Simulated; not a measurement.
# Zr4P4, ωPBEh: a self-consistent calculation at fixed positions

Program: an electronic-structure code (development build), plane waves with its own PAW datasets. The cell is a known structure type with other elements put in, then strained and with its atoms displaced. It was generated, and needn't be a real material.

## Input

Lengths are in Å, energies in eV and positions fractional. Keys for the starting density, mixing and convergence are left out.

```yaml
crystal:
  lattice:
    - [1.824864, 3.22395, -0.013309]
    - [-1.837836, 3.23144, 0.041624]
    - [-0.18581, 0.055295, 12.145964]
  atoms:
    - { symbol: Zr, position: [0.321773, 0.338324, 0.116042] }
    - { symbol: Zr, position: [0.666381, 0.668314, 0.615633] }
    - { symbol: Zr, position: [0.340599, 0.323846, 0.386269] }
    - { symbol: Zr, position: [0.66785, 0.657253, 0.886201] }
    - { symbol: P, position: [0.991135, 0.011283, 0.000539] }
    - { symbol: P, position: [0.003317, 0.007659, 0.500371] }
    - { symbol: P, position: [0.666088, 0.671828, 0.249139] }
    - { symbol: P, position: [0.332487, 0.342002, 0.748218] }
kpoints:
  mp_grid: { grid: [4, 4, 1], shift: [0, 0, 0] }
magnetization:
  spin_polarized: false
scf:
  occupations: { method: cold, width: 0.0281 }
hamiltonian:
  pseudopotentials: { kind: paw }
  xc: wpbeh
basis:
  ecutwfc: 420
```

## Result

The hybrid ran on the mesh above. Its free energy and density were then corrected to a 6×6×2 mesh, by adding the change that a PBE run showed between the two meshes.

- Free energy: -19778.2809 eV per cell, -2472.2851 eV per atom (its zero depends on the PAW datasets)
- Valence electrons: 68
- k-points at the start of the run: 10
- Spin: not polarised

Electrons near each atom are the smooth valence density's integral over a sphere (radii in Å: Zr 1.40, P 1.39). The spheres may overlap, only waves up to 11 Å⁻¹ are summed, and the values aren't ionic charges.

| Atom | Electrons |
|---|---|
| Zr 1 | 10.15 |
| Zr 2 | 10.16 |
| Zr 3 | 10.14 |
| Zr 4 | 10.14 |
| P 5 | 5.13 |
| P 6 | 5.13 |
| P 7 | 4.79 |
| P 8 | 4.79 |

Long-wave Fourier components of the smooth valence density, as its integral over the cell times exp(-iG·r), in electrons:

| h k l | d, Å | Re | Im |
|---|---|---|---|
| 0 0 1 | 12.142 | -0.05 | -0.02 |
| 0 0 2 | 6.071 | 4.99 | -0.25 |
| 0 0 3 | 4.047 | -0.01 | 0.02 |
| 1 1 0 | 3.228 | -10.6 | -0.41 |
| 0 1 0 | 3.190 | -10.6 | -0.40 |
| 1 0 0 | 3.179 | -10.3 | 0.02 |
| 1 1 1 | 3.126 | 10.8 | 0.29 |
| 1 1 -1 | 3.112 | -10.4 | -0.71 |
| 0 1 1 | 3.109 | -11.2 | -0.32 |
| 1 0 -1 | 3.092 | 11.1 | 0.10 |
| 0 1 -1 | 3.062 | 9.79 | 0.52 |
| 1 0 1 | 3.059 | -9.98 | -0.04 |
| 0 0 4 | 3.035 | -15.3 | 0.71 |
| 1 1 2 | 2.860 | 3.55 | 0.18 |

This state isn't known to be the ground state.
